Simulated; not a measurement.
# CuCeNa2O2, a composed functional: a self-consistent calculation at fixed positions

Program: an electronic-structure code (development build), plane waves with its own PAW datasets. The cell is a known structure type with other elements put in, then strained and with its atoms displaced. It was generated, and needn't be a real material.

## Input

Lengths are in Å, energies in eV and positions fractional. Keys for the starting density, mixing and convergence are left out.

```yaml
crystal:
  lattice:
    - [0.047949, 4.149342, -0.04505]
    - [4.2453, 0.047949, 0.039452]
    - [2.096974, 2.155342, -5.361289]
  atoms:
    - { symbol: Cu, position: [0.024708, 0.019218, 0.995814] }
    - { symbol: Ce, position: [0.579697, 0.549332, 0.878976] }
    - { symbol: Na, position: [0.318793, 0.766552, 0.447691] }
    - { symbol: Na, position: [0.75102, 0.282443, 0.466827] }
    - { symbol: O, position: [0.8227, 0.828365, 0.380375] }
    - { symbol: O, position: [0.149012, 0.127644, 0.686386] }
kpoints:
  mp_grid: { grid: [5, 5, 4], shift: [0.0, 0.0, 0.5] }
magnetization:
  spin_polarized: false
scf:
  occupations: { method: methfessel_paxton, width: 0.1874 }
  lower_state_search: "off"
hamiltonian:
  pseudopotentials: { kind: paw }
  xc: { exchange: { b88: 0.22, rpw86: 0.78 }, correlation: vwn5 }
basis:
  ecutwfc: 420
```

## Result

- Free energy: -17545.4872 eV per cell, -2924.2479 eV per atom (its zero depends on the PAW datasets)
- Energy extrapolated to zero smearing: -17545.4866 eV per cell
- Valence electrons: 61
- k-points at the start of the run: 50
- Spin: not polarised

Electrons near each atom are the smooth valence density's integral over a sphere (radii in Å: Cu 1.40, Ce 1.40, Na 1.40, O 0.95). The spheres may overlap, only waves up to 11 Å⁻¹ are summed, and the values aren't ionic charges.

| Atom | Electrons |
|---|---|
| Cu 1 | 19.40 |
| Ce 2 | 9.40 |
| Na 3 | 8.77 |
| Na 4 | 8.65 |
| O 5 | 5.69 |
| O 6 | 5.75 |

Long-wave Fourier components of the smooth valence density, as its integral over the cell times exp(-iG·r), in electrons:

| h k l | d, Å | Re | Im |
|---|---|---|---|
| 0 0 1 | 5.357 | 1.94 | 3.45 |
| 0 1 0 | 3.971 | 15.1 | 1.13 |
| 0 1 1 | 3.920 | 15.0 | -4.58 |
| 1 0 1 | 3.897 | 16.0 | -4.26 |
| 1 0 0 | 3.840 | 12.5 | 1.86 |
| 1 1 1 | 3.001 | 14.3 | -2.28 |
| 1 -1 0 | 2.933 | 14.8 | -0.94 |
| 0 1 -1 | 2.758 | 3.53 | -1.37 |
| 1 0 2 | 2.736 | 2.66 | -2.51 |
| 0 1 2 | 2.707 | 2.57 | -3.21 |
| 0 0 2 | 2.678 | 22.6 | 12.3 |
| 1 0 -1 | 2.678 | 7.28 | -2.90 |
| 1 1 2 | 2.621 | 22.2 | 2.61 |
| 1 1 0 | 2.616 | 23.8 | -11.6 |

This state isn't known to be the ground state.
